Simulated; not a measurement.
# Cu4C8Rb4, r2SCAN: a self-consistent calculation at fixed positions

Program: an electronic-structure code (development build), plane waves with its own PAW datasets. The cell is a slab in vacuum. It was generated, and needn't be a real material.

## Input

Lengths are in Å, energies in eV and positions fractional. Keys for the starting density, mixing and convergence are left out.

```yaml
crystal:
  lattice:
    - [4.833897, 0.0, 0.0]
    - [0.063645, 8.178246, 0.0]
    - [0.0, 0.0, 24.90883288]
  atoms:
    - { symbol: Cu, position: [0.494721, 0.997939, 0.34127562] }
    - { symbol: Cu, position: [0.507973, 0.997673, 0.53747071] }
    - { symbol: Cu, position: [0.502313, 0.500189, 0.34216303] }
    - { symbol: Cu, position: [0.501862, 0.496891, 0.53670203] }
    - { symbol: C, position: [0.501594, 0.499173, 0.46286105] }
    - { symbol: C, position: [0.505731, 0.498906, 0.65875559] }
    - { symbol: C, position: [0.12566, 0.000607, 0.34184077] }
    - { symbol: C, position: [0.126745, 0.999206, 0.53800329] }
    - { symbol: C, position: [0.499258, 0.498267, 0.41615191] }
    - { symbol: C, position: [0.506926, 0.504803, 0.61071262] }
    - { symbol: C, position: [0.882169, 0.999578, 0.34124441] }
    - { symbol: C, position: [0.881185, 0.993786, 0.5370711] }
    - { symbol: Rb, position: [0.001866, 0.255069, 0.43988879] }
    - { symbol: Rb, position: [0.007402, 0.248613, 0.63450852] }
    - { symbol: Rb, position: [0.001572, 0.750643, 0.43913028] }
    - { symbol: Rb, position: [0.003312, 0.747546, 0.63567952] }
kpoints:
  mp_grid: { grid: [4, 3, 1], shift: [0.0, 0.5, 0.0] }
magnetization:
  spin_polarized: false
scf:
  occupations: { method: fermi_dirac }
  lower_state_search: "off"
hamiltonian:
  pseudopotentials: { kind: paw }
  xc: r2scan
efield:
  axis: 3
  dipole_correction: true
  amplitude: 0.244
basis:
  ecutwfc: 500
```

## Result

- Free energy: -41641.3784 eV per cell, -2602.5862 eV per atom (its zero depends on the PAW datasets)
- Energy extrapolated to zero smearing: -41641.3708 eV per cell
- Valence electrons: 144
- k-points at the start of the run: 7
- Spin: not polarised

Electrons near each atom are the smooth valence density's integral over a sphere (radii in Å: Cu 1.40, C 1.06, Rb 1.40). The spheres may overlap, only waves up to 11 Å⁻¹ are summed, and the values aren't ionic charges.

| Atom | Electrons |
|---|---|
| Cu 1 | 19.03 |
| Cu 2 | 19.06 |
| Cu 3 | 18.34 |
| Cu 4 | 18.99 |
| C 5 | 4.57 |
| C 6 | 4.27 |
| C 7 | 4.56 |
| C 8 | 4.50 |
| C 9 | 4.55 |
| C 10 | 4.50 |
| C 11 | 4.48 |
| C 12 | 4.54 |
| Rb 13 | 7.43 |
| Rb 14 | 7.43 |
| Rb 15 | 7.42 |
| Rb 16 | 7.43 |

Long-wave Fourier components of the smooth valence density, as its integral over the cell times exp(-iG·r), in electrons:

| h k l | d, Å | Re | Im |
|---|---|---|---|
| 0 0 1 | 24.909 | -110 | -18.2 |
| 0 0 2 | 12.454 | 36.6 | 13.6 |
| 0 0 3 | 8.303 | 19.0 | 13.7 |
| 0 1 0 | 8.178 | -0.26 | 0.36 |
| 0 1 1 | 7.770 | 0.89 | -8.21 |
| 0 1 -1 | 7.770 | 0.66 | 7.84 |
| 0 1 2 | 6.836 | -1.22 | 5.42 |
| 0 1 -2 | 6.836 | -0.98 | -5.80 |
| 0 0 4 | 6.227 | -21.9 | -40.5 |
| 0 1 3 | 5.827 | -0.74 | 7.17 |
| 0 1 -3 | 5.827 | -0.76 | -6.36 |
| 0 0 5 | 4.982 | -12.4 | 44.3 |
| 0 1 4 | 4.954 | 4.81 | -18.9 |
| 0 1 -4 | 4.954 | 4.51 | 18.4 |

This state isn't known to be the ground state.
